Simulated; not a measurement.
# Tl2Zn2, PBE: a self-consistent calculation at fixed positions

Program: an electronic-structure code (development build), plane waves with its own PAW datasets. The cell is a known structure type with other elements put in, at an estimated volume. It was generated, and needn't be a real material.

## Input

Lengths are in Å, energies in eV and positions fractional. Keys for the starting density, mixing and convergence are left out.

```yaml
crystal:
  lattice:
    - [2.232142, 3.866181, 0.0]
    - [-2.232142, 3.866181, 0.0]
    - [0.0, 0.0, 7.196901]
  atoms:
    - { symbol: Tl, position: [0.3333, 0.3334, 0.382] }
    - { symbol: Tl, position: [0.6666, 0.6667, 0.882] }
    - { symbol: Zn, position: [0.3333, 0.3334, 0.0] }
    - { symbol: Zn, position: [0.6666, 0.6667, 0.5] }
kpoints:
  mp_grid: { grid: [5, 5, 3], shift: [0.0, 0.0, 0.5] }
magnetization:
  spin_polarized: false
scf:
  occupations: { method: fermi_dirac, width: 0.115 }
  lower_state_search: "off"
hamiltonian:
  pseudopotentials: { kind: paw }
  xc: pbe
basis:
  ecutwfc: 420
```

## Result

- Free energy: -29524.7317 eV per cell, -7381.1829 eV per atom (its zero depends on the PAW datasets)
- Energy extrapolated to zero smearing: -29524.6949 eV per cell
- Valence electrons: 50
- k-points at the start of the run: 18
- Spin: not polarised

Electrons near each atom are the smooth valence density's integral over a sphere (radii in Å: Tl 1.40, Zn 1.40). The spheres may overlap, only waves up to 11 Å⁻¹ are summed, and the values aren't ionic charges.

| Atom | Electrons |
|---|---|
| Tl 1 | 11.31 |
| Tl 2 | 11.31 |
| Zn 3 | 11.15 |
| Zn 4 | 11.15 |

Long-wave Fourier components of the smooth valence density, as its integral over the cell times exp(-iG·r), in electrons:

| h k l | d, Å | Re | Im |
|---|---|---|---|
| 0 1 0 | 3.866 | -18.1 | 0.01 |
| 1 0 0 | 3.866 | -18.1 | -0.01 |
| 1 1 0 | 3.866 | -18.1 | 0.00 |
| 0 0 2 | 3.599 | 19.8 | 16.2 |
| 0 1 1 | 3.406 | -9.09 | -5.57 |
| 0 1 -1 | 3.406 | 9.09 | -5.58 |
| 1 0 1 | 3.406 | -9.09 | -5.58 |
| 1 0 -1 | 3.406 | 9.09 | -5.57 |
| 1 1 1 | 3.406 | 9.09 | 5.58 |
| 1 1 -1 | 3.406 | -9.09 | 5.58 |
| 0 1 2 | 2.634 | -8.31 | -5.88 |
| 0 1 -2 | 2.634 | -8.30 | 5.89 |
| 1 0 2 | 2.634 | -8.30 | -5.89 |
| 1 0 -2 | 2.634 | -8.31 | 5.88 |

This state isn't known to be the ground state.
